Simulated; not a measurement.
# ZrRb2Cl6, r2SCAN: a self-consistent calculation at fixed positions

Program: an electronic-structure code (development build), plane waves with its own PAW datasets. The cell matches entry 1010195 of the Crystallography Open Database, at 0.991 times its volume per atom.

## Input

Lengths are in Å, energies in eV and positions fractional. Keys for the starting density, mixing and convergence are left out.

```yaml
crystal:
  lattice:
    - [0.0, 5.073665, 5.073665]
    - [5.073665, 0.0, 5.073665]
    - [5.073665, 5.073665, 0.0]
  atoms:
    - { symbol: Zr, position: [0.0, 0.0, 0.0] }
    - { symbol: Rb, position: [0.25, 0.25, 0.25] }
    - { symbol: Rb, position: [0.75, 0.75, 0.75] }
    - { symbol: Cl, position: [0.76, 0.24, 0.24] }
    - { symbol: Cl, position: [0.24, 0.76, 0.24] }
    - { symbol: Cl, position: [0.24, 0.76, 0.76] }
    - { symbol: Cl, position: [0.76, 0.24, 0.76] }
    - { symbol: Cl, position: [0.24, 0.24, 0.76] }
    - { symbol: Cl, position: [0.76, 0.76, 0.24] }
kpoints:
  mp_grid: { grid: [3, 3, 3], shift: [0.0, 0.0, 0.0] }
magnetization:
  spin_polarized: false
scf:
  occupations: { method: fermi_dirac }
  lower_state_search: "off"
hamiltonian:
  pseudopotentials: { kind: paw }
  xc: r2scan
basis:
  ecutwfc: 500
```

## Result

- Free energy: -17272.6150 eV per cell, -1919.1794 eV per atom (its zero depends on the PAW datasets)
- Energy extrapolated to zero smearing: -17272.6150 eV per cell
- Valence electrons: 72
- k-points at the start of the run: 4
- Spin: not polarised

Electrons near each atom are the smooth valence density's integral over a sphere (radii in Å: Zr 1.40, Rb 1.40, Cl 1.28). The spheres may overlap, only waves up to 11 Å⁻¹ are summed, and the values aren't ionic charges.

| Atom | Electrons |
|---|---|
| Zr 1 | 10.05 |
| Rb 2 | 7.44 |
| Rb 3 | 7.44 |
| Cl 4 | 6.28 |
| Cl 5 | 6.28 |
| Cl 6 | 6.28 |
| Cl 7 | 6.28 |
| Cl 8 | 6.28 |
| Cl 9 | 6.28 |

Long-wave Fourier components of the smooth valence density, as its integral over the cell times exp(-iG·r), in electrons:

| h k l | d, Å | Re | Im |
|---|---|---|---|
| 0 0 1 | 5.859 | 11.6 | 0.00 |
| 0 1 0 | 5.859 | 11.6 | 0.00 |
| 1 0 0 | 5.859 | 11.6 | 0.00 |
| 1 1 1 | 5.859 | 11.6 | 0.00 |
| 0 1 1 | 5.074 | 7.04 | 0.00 |
| 1 0 1 | 5.074 | 7.04 | 0.00 |
| 1 1 0 | 5.074 | 7.04 | 0.00 |
| 0 1 -1 | 3.588 | 8.41 | 0.00 |
| 1 0 -1 | 3.588 | 8.41 | 0.00 |
| 1 1 2 | 3.588 | 8.41 | 0.00 |
| 1 2 1 | 3.588 | 8.41 | 0.00 |
| 1 -1 0 | 3.588 | 8.41 | 0.00 |
| 2 1 1 | 3.588 | 8.41 | 0.00 |
| 0 1 2 | 3.059 | 5.42 | 0.00 |

This state isn't known to be the ground state.
